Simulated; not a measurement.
# Pd4Tl4S4, PBEsol with spin-orbit coupling: a self-consistent calculation at fixed positions

Program: an electronic-structure code (development build), plane waves with its own PAW datasets. The cell is a known structure type with other elements put in, then strained and with its atoms displaced. It was generated, and needn't be a real material.

## Input

Lengths are in Å, energies in eV and positions fractional. Keys for the starting density, mixing and convergence are left out.

```yaml
crystal:
  lattice:
    - [6.066337, 0.018696, -0.043676]
    - [0.018696, 5.909355, 0.135905]
    - [-0.043676, 0.135905, 6.233582]
  atoms:
    - { symbol: Pd, position: [0.995714, 0.267735, 1.5e-05] }
    - { symbol: Pd, position: [0.003657, 0.735202, 0.504578] }
    - { symbol: Pd, position: [0.512536, 0.266702, 0.505864] }
    - { symbol: Pd, position: [0.492103, 0.744558, 0.003823] }
    - { symbol: Tl, position: [0.378954, 0.622484, 0.375502] }
    - { symbol: Tl, position: [0.616047, 0.375856, 0.878907] }
    - { symbol: Tl, position: [0.125731, 0.63015, 0.881192] }
    - { symbol: Tl, position: [0.877978, 0.372683, 0.374533] }
    - { symbol: S, position: [0.619092, 0.874135, 0.619133] }
    - { symbol: S, position: [0.386332, 0.129345, 0.122704] }
    - { symbol: S, position: [0.88018, 0.876149, 0.123027] }
    - { symbol: S, position: [0.117825, 0.129496, 0.618462] }
kpoints:
  mp_grid: { grid: [3, 3, 3], shift: [0.5, 0.5, 0.0] }
magnetization:
  noncollinear: true
  spin_orbit: true
scf:
  occupations: { method: fermi_dirac }
hamiltonian:
  pseudopotentials: { kind: paw_fr }
  xc: pbesol
basis:
  ecutwfc: 420
```

## Result

- Free energy: -76495.1365 eV per cell, -6374.5947 eV per atom (its zero depends on the PAW datasets)
- Energy extrapolated to zero smearing: -76495.0260 eV per cell
- Valence electrons: 148
- k-points at the start of the run: 14
- Spin: spinor wavefunctions, with every site's spin moment under 0.01 μB

Electrons near each atom are the smooth valence density's integral over a sphere (radii in Å: Pd 1.40, Tl 1.40, S 1.32). The spheres may overlap, only waves up to 11 Å⁻¹ are summed, and the values aren't ionic charges.

| Atom | Electrons |
|---|---|
| Pd 1 | 17.58 |
| Pd 2 | 17.54 |
| Pd 3 | 17.65 |
| Pd 4 | 17.58 |
| Tl 5 | 11.67 |
| Tl 6 | 11.64 |
| Tl 7 | 11.69 |
| Tl 8 | 11.66 |
| S 9 | 5.22 |
| S 10 | 5.24 |
| S 11 | 5.21 |
| S 12 | 5.22 |

Long-wave Fourier components of the smooth valence density, as its integral over the cell times exp(-iG·r), in electrons:

| h k l | d, Å | Re | Im |
|---|---|---|---|
| 0 0 1 | 6.228 | 0.32 | -0.01 |
| 1 0 0 | 6.066 | -0.54 | 0.27 |
| 0 1 0 | 5.905 | -22.3 | -0.03 |
| 0 1 1 | 4.385 | 0.69 | 0.62 |
| 1 0 -1 | 4.377 | -0.56 | -1.40 |
| 1 0 1 | 4.314 | -0.01 | -1.46 |
| 1 1 0 | 4.245 | 12.7 | 0.40 |
| 1 -1 0 | 4.217 | -13.3 | 0.21 |
| 0 1 -1 | 4.192 | 0.36 | 0.18 |
| 1 -1 -1 | 3.562 | -9.06 | 34.8 |
| 1 1 1 | 3.545 | -8.87 | -34.6 |
| 1 1 -1 | 3.472 | 6.76 | -34.5 |
| 1 -1 1 | 3.426 | 6.83 | 34.7 |
| 0 0 2 | 3.114 | 49.2 | 15.5 |

This state isn't known to be the ground state.
